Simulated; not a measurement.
# V6Ni2, PBE: a self-consistent calculation at fixed positions

Program: an electronic-structure code (development build), plane waves with its own PAW datasets. The cell is a known structure type with other elements put in, at an estimated volume. It was generated, and needn't be a real material.

## Input

Lengths are in Å, energies in eV and positions fractional. Keys for the starting density, mixing and convergence are left out.

```yaml
crystal:
  lattice:
    - [4.655005, 0.0, 0.0]
    - [0.0, 4.655005, 0.0]
    - [0.0, 0.0, 4.655005]
  atoms:
    - { symbol: V, position: [0.25, 0.0, 0.5] }
    - { symbol: V, position: [0.5, 0.75, 0.0] }
    - { symbol: V, position: [0.75, 0.0, 0.5] }
    - { symbol: V, position: [0.5, 0.25, 0.0] }
    - { symbol: V, position: [0.0, 0.5, 0.75] }
    - { symbol: V, position: [0.0, 0.5, 0.25] }
    - { symbol: Ni, position: [0.0, 0.0, 0.0] }
    - { symbol: Ni, position: [0.5, 0.5, 0.5] }
kpoints:
  mp_grid: { grid: [4, 4, 4], shift: [0.0, 0.0, 0.0] }
magnetization:
  spin_polarized: false
scf:
  occupations: { method: fermi_dirac }
  lower_state_search: "off"
hamiltonian:
  pseudopotentials: { kind: paw }
  xc: pbe
basis:
  ecutwfc: 420
```

## Result

- Free energy: -29155.4241 eV per cell, -3644.4280 eV per atom (its zero depends on the PAW datasets)
- Energy extrapolated to zero smearing: -29155.2576 eV per cell
- Valence electrons: 114
- k-points at the start of the run: 10
- Spin: not polarised

Electrons near each atom are the smooth valence density's integral over a sphere (radii in Å: V 1.40, Ni 1.38). The spheres may overlap, only waves up to 11 Å⁻¹ are summed, and the values aren't ionic charges.

| Atom | Electrons |
|---|---|
| V 1 | 12.59 |
| V 2 | 12.59 |
| V 3 | 12.59 |
| V 4 | 12.59 |
| V 5 | 12.59 |
| V 6 | 12.59 |
| Ni 7 | 18.08 |
| Ni 8 | 18.08 |

Long-wave Fourier components of the smooth valence density, as its integral over the cell times exp(-iG·r), in electrons:

| h k l | d, Å | Re | Im |
|---|---|---|---|
| 0 1 1 | 3.292 | 10.5 | 0.00 |
| 0 1 -1 | 3.292 | 10.5 | 0.00 |
| 1 0 1 | 3.292 | 10.5 | 0.00 |
| 1 0 -1 | 3.292 | 10.5 | 0.00 |
| 1 1 0 | 3.292 | 10.5 | 0.00 |
| 1 -1 0 | 3.292 | 10.5 | 0.00 |
| 0 0 2 | 2.328 | 37.0 | 0.00 |
| 0 2 0 | 2.328 | 37.0 | 0.00 |
| 2 0 0 | 2.328 | 37.0 | 0.00 |
| 0 1 2 | 2.082 | 23.7 | 0.00 |
| 0 1 -2 | 2.082 | 23.7 | 0.00 |
| 0 2 1 | 2.082 | -23.7 | 0.00 |
| 0 2 -1 | 2.082 | -23.7 | 0.00 |
| 1 0 2 | 2.082 | -23.7 | 0.00 |

This state isn't known to be the ground state.
